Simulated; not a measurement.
# AgSi, PBE: a self-consistent calculation at fixed positions

Program: an electronic-structure code (development build), plane waves with its own PAW datasets. The system is an isolated atom, molecule or cluster in a periodic box.

## Input

Lengths are in Å, energies in eV and positions fractional. Keys for the starting density, mixing and convergence are left out.

```yaml
crystal:
  lattice:
    - [8.561159, 0.0, 0.0]
    - [0.0, 7.595664, 0.0]
    - [0.0, 0.0, 7.678447]
  atoms:
    - { symbol: Ag, position: [0.31752, 0.731794, 0.074756] }
    - { symbol: Si, position: [0.506356, 0.473135, 0.789588] }
kpoints:
  mp_grid: { grid: [1, 1, 1], shift: [0.0, 0.0, 0.0] }
magnetization:
  spin_polarized: false
scf:
  occupations: { method: fermi_dirac }
  lower_state_search: "off"
hamiltonian:
  pseudopotentials: { kind: paw }
  xc: pbe
basis:
  ecutwfc: 420
```

## Result

- Free energy: -8220.0460 eV per cell, -4110.0230 eV per atom (its zero depends on the PAW datasets)
- Energy extrapolated to zero smearing: -8219.9308 eV per cell
- Valence electrons: 23
- k-points at the start of the run: 1
- Spin: not polarised

Electrons near each atom are the smooth valence density's integral over a sphere (radii in Å: Ag 1.40, Si 1.40). The spheres may overlap, only waves up to 11 Å⁻¹ are summed, and the values aren't ionic charges.

| Atom | Electrons |
|---|---|
| Ag 1 | 17.80 |
| Si 2 | 2.52 |

Long-wave Fourier components of the smooth valence density, as its integral over the cell times exp(-iG·r), in electrons:

| h k l | d, Å | Re | Im |
|---|---|---|---|
| 1 0 0 | 8.561 | -10.7 | -16.2 |
| 0 0 1 | 7.678 | 16.7 | -4.90 |
| 0 1 0 | 7.596 | -5.20 | 17.1 |
| 1 0 1 | 5.716 | -13.8 | -13.1 |
| 1 0 -1 | 5.716 | 0.09 | -14.2 |
| 1 1 0 | 5.682 | 18.6 | -4.76 |
| 1 -1 0 | 5.682 | -11.8 | 8.18 |
| 0 1 1 | 5.400 | 5.42 | 13.1 |
| 0 1 -1 | 5.400 | -10.2 | 16.2 |
| 1 1 1 | 4.567 | 11.5 | -8.86 |
| 1 1 -1 | 4.567 | 16.3 | 0.43 |
| 1 -1 1 | 4.567 | -7.39 | 15.3 |
| 1 -1 -1 | 4.567 | -15.6 | -0.75 |
| 2 0 0 | 4.281 | -8.15 | 11.4 |

This state isn't known to be the ground state.
